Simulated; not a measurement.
# Ti2S2Br2, HSE06: a self-consistent calculation at fixed positions

Program: an electronic-structure code (development build), plane waves with its own PAW datasets. The cell is a known structure type with other elements put in, then strained and with its atoms displaced. It was generated, and needn't be a real material.

## Input

Lengths are in Å, energies in eV and positions fractional. Keys for the starting density, mixing and convergence are left out.

```yaml
crystal:
  lattice:
    - [4.134021, -0.02049, 0.021961]
    - [-0.018866, 3.819175, -0.023078]
    - [0.049461, -0.056448, 9.061945]
  atoms:
    - { symbol: Ti, position: [0.285341, 0.763761, 0.092473], spin: 1.0 }
    - { symbol: Ti, position: [0.729524, 0.248649, 0.844871], spin: 1.0 }
    - { symbol: S, position: [0.207962, 0.224201, 0.95649], spin: 0.0 }
    - { symbol: S, position: [0.755978, 0.783632, 0.040022], spin: 0.0 }
    - { symbol: Br, position: [0.301894, 0.210496, 0.328797], spin: 0.0 }
    - { symbol: Br, position: [0.727806, 0.716002, 0.656989], spin: 0.0 }
kpoints:
  mp_grid: { grid: [4, 5, 2], shift: [0, 0, 0] }
magnetization:
  spin_polarized: true
scf:
  occupations: { method: fermi_dirac, width: 0.0594 }
hamiltonian:
  pseudopotentials: { kind: paw }
  xc: hse06
basis:
  ecutwfc: 420
```

## Result

- Free energy: -12378.9899 eV per cell, -2063.1650 eV per atom (its zero depends on the PAW datasets)
- Energy extrapolated to zero smearing: -12378.9896 eV per cell
- Valence electrons: 50
- k-points at the start of the run: 22
- Spin: collinear
- Total spin moment of the cell: about 2.0 μB

Electrons near each atom are the smooth valence density's integral over a sphere (radii in Å: Ti 1.40, S 1.32, Br 1.40). The spheres may overlap, only waves up to 11 Å⁻¹ are summed, and the values aren't ionic charges. The spin moments are the program's own, from other spheres that don't overlap.

| Atom | Electrons | Spin moment, μB |
|---|---|---|
| Ti 1 | 11.66 | 0.59 |
| Ti 2 | 11.05 | 0.84 |
| S 3 | 5.86 | -0.03 |
| S 4 | 5.90 | -0.03 |
| Br 5 | 6.05 | -0.01 |
| Br 6 | 6.14 | -0.01 |

Long-wave Fourier components of the smooth valence density, as its integral over the cell times exp(-iG·r), in electrons:

| h k l | d, Å | Re | Im |
|---|---|---|---|
| 0 0 1 | 9.061 | 19.6 | 2.81 |
| 0 0 2 | 4.530 | 3.15 | 0.01 |
| 1 0 0 | 4.134 | -4.02 | 0.46 |
| 0 1 0 | 3.819 | 2.34 | 0.00 |
| 1 0 1 | 3.776 | -16.5 | -1.38 |
| 1 0 -1 | 3.746 | 15.8 | -3.45 |
| 0 1 -1 | 3.534 | -4.68 | 3.80 |
| 0 1 1 | 3.504 | 8.36 | 0.10 |
| 1 0 2 | 3.070 | -4.59 | -4.56 |
| 1 0 -2 | 3.038 | 6.79 | -5.70 |
| 0 0 3 | 3.020 | 1.37 | -4.71 |
| 0 1 -2 | 2.938 | -19.4 | 5.36 |
| 0 1 2 | 2.902 | 21.0 | 6.38 |
| 1 -1 0 | 2.819 | -4.39 | -0.78 |

This state isn't known to be the ground state. A hybrid can settle in a wrong state on a partly filled d or f shell, so these values are doubtful.
